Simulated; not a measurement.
# SrAsCu4, PBE0: a self-consistent calculation at fixed positions

Program: an electronic-structure code (development build), plane waves with its own PAW datasets. The cell is a crystal's, with a point defect. It was generated, and needn't be a real material.

## Input

Lengths are in Å, energies in eV and positions fractional. Keys for the starting density, mixing and convergence are left out.

```yaml
crystal:
  lattice:
    - [2.168015, 3.766788, 0.046604]
    - [-2.135213, 3.74785, 0.068645]
    - [-0.051929, -2.381121, 7.980694]
  atoms:
    - { symbol: Sr, position: [0.023882, 0.962657, 0.982884] }
    - { symbol: As, position: [0.237311, 0.254706, 0.723538] }
    - { symbol: Cu, position: [0.092441, 0.132503, 0.430467] }
    - { symbol: Cu, position: [0.860361, 0.893097, 0.544563] }
    - { symbol: Cu, position: [0.412944, 0.451984, 0.317702] }
    - { symbol: Cu, position: [0.500809, 0.605646, 0.640097] }
kpoints:
  mp_grid: { grid: [3, 3, 2], shift: [0, 0, 0] }
magnetization:
  spin_polarized: false
scf:
  occupations: { method: fermi_dirac }
hamiltonian:
  pseudopotentials: { kind: paw }
  xc: pbe0
basis:
  ecutwfc: 420
```

## Result

The hybrid ran on the mesh above. Its free energy and density were then corrected to a 5×5×3 mesh, by adding the change that a PBE run showed between the two meshes.

- Free energy: -34900.8746 eV per cell, -5816.8124 eV per atom (its zero depends on the PAW datasets)
- Valence electrons: 101
- k-points at the start of the run: 10
- Spin: not polarised

Electrons near each atom are the smooth valence density's integral over a sphere (radii in Å: Sr 1.40, As 1.40, Cu 1.40). The spheres may overlap, only waves up to 11 Å⁻¹ are summed, and the values aren't ionic charges.

| Atom | Electrons |
|---|---|
| Sr 1 | 7.96 |
| As 2 | 14.15 |
| Cu 3 | 18.60 |
| Cu 4 | 18.49 |
| Cu 5 | 18.27 |
| Cu 6 | 18.61 |

Long-wave Fourier components of the smooth valence density, as its integral over the cell times exp(-iG·r), in electrons:

| h k l | d, Å | Re | Im |
|---|---|---|---|
| 0 0 1 | 8.016 | -46.9 | 9.58 |
| 0 0 2 | 4.008 | 4.93 | -2.29 |
| 1 0 0 | 3.707 | 0.56 | -16.8 |
| 1 1 -1 | 3.694 | -15.3 | 12.4 |
| 0 1 0 | 3.689 | 0.63 | -6.82 |
| 1 1 0 | 3.617 | 19.9 | 2.25 |
| 1 0 -1 | 3.572 | 2.56 | 1.70 |
| 0 1 -1 | 3.529 | 6.34 | -3.33 |
| 0 1 1 | 3.198 | -10.4 | 2.93 |
| 1 0 1 | 3.190 | -4.39 | -0.75 |
| 1 1 -2 | 3.142 | 6.22 | -3.44 |
| 1 1 1 | 3.006 | -0.20 | -9.53 |
| 1 0 -2 | 2.947 | 15.5 | 7.94 |
| 0 1 -2 | 2.908 | 10.0 | 8.91 |

This state isn't known to be the ground state.
